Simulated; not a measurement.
# HGe2Li, PBE: a self-consistent calculation at fixed positions

Program: an electronic-structure code (development build), plane waves with its own PAW datasets. The cell is a known structure type with other elements put in, at an estimated volume. It was generated, and needn't be a real material.

## Input

Lengths are in Å, energies in eV and positions fractional. Keys for the starting density, mixing and convergence are left out.

```yaml
crystal:
  lattice:
    - [1.784283, 3.090467, 0.0]
    - [-1.784283, 3.090467, 0.0]
    - [0.0, -2.060308, 4.708094]
  atoms:
    - { symbol: H, position: [0.5, 0.5, 0.5] }
    - { symbol: Ge, position: [0.4176, 0.4176, 0.2528] }
    - { symbol: Ge, position: [0.5824, 0.5824, 0.7472] }
    - { symbol: Li, position: [0.0, 0.0, 0.0] }
kpoints:
  mp_grid: { grid: [6, 6, 4], shift: [0.0, 0.0, 0.0] }
magnetization:
  spin_polarized: false
scf:
  occupations: { method: cold, width: 0.1051 }
  lower_state_search: "off"
hamiltonian:
  pseudopotentials: { kind: paw }
  xc: pbe
basis:
  ecutwfc: 420
```

## Result

- Free energy: -8802.0900 eV per cell, -2200.5225 eV per atom (its zero depends on the PAW datasets)
- Energy extrapolated to zero smearing: -8802.0887 eV per cell
- Valence electrons: 32
- k-points at the start of the run: 47
- Spin: not polarised

Electrons near each atom are the smooth valence density's integral over a sphere (radii in Å: H 0.66, Ge 1.40, Li 1.40). The spheres may overlap, only waves up to 11 Å⁻¹ are summed, and the values aren't ionic charges.

| Atom | Electrons |
|---|---|
| H 1 | 1.42 |
| Ge 2 | 13.55 |
| Ge 3 | 13.55 |
| Li 4 | 3.52 |

Long-wave Fourier components of the smooth valence density, as its integral over the cell times exp(-iG·r), in electrons:

| h k l | d, Å | Re | Im |
|---|---|---|---|
| 0 0 1 | 4.708 | 1.19 | 0.00 |
| 0 1 0 | 3.019 | -15.6 | 0.00 |
| 1 0 0 | 3.019 | -15.6 | 0.00 |
| 1 1 -1 | 3.019 | -15.6 | 0.00 |
| 0 1 -1 | 2.831 | 12.0 | 0.00 |
| 1 0 -1 | 2.831 | 12.0 | 0.00 |
| 1 1 0 | 2.831 | 12.0 | 0.00 |
| 0 0 2 | 2.354 | -14.2 | 0.00 |
| 0 1 1 | 2.326 | -5.67 | 0.00 |
| 1 0 1 | 2.326 | -5.67 | 0.00 |
| 1 1 -2 | 2.326 | -5.67 | 0.00 |
| 0 1 -2 | 2.085 | 13.8 | 0.00 |
| 1 0 -2 | 2.085 | 13.8 | 0.00 |
| 1 1 1 | 2.085 | 13.7 | 0.00 |

This state isn't known to be the ground state.
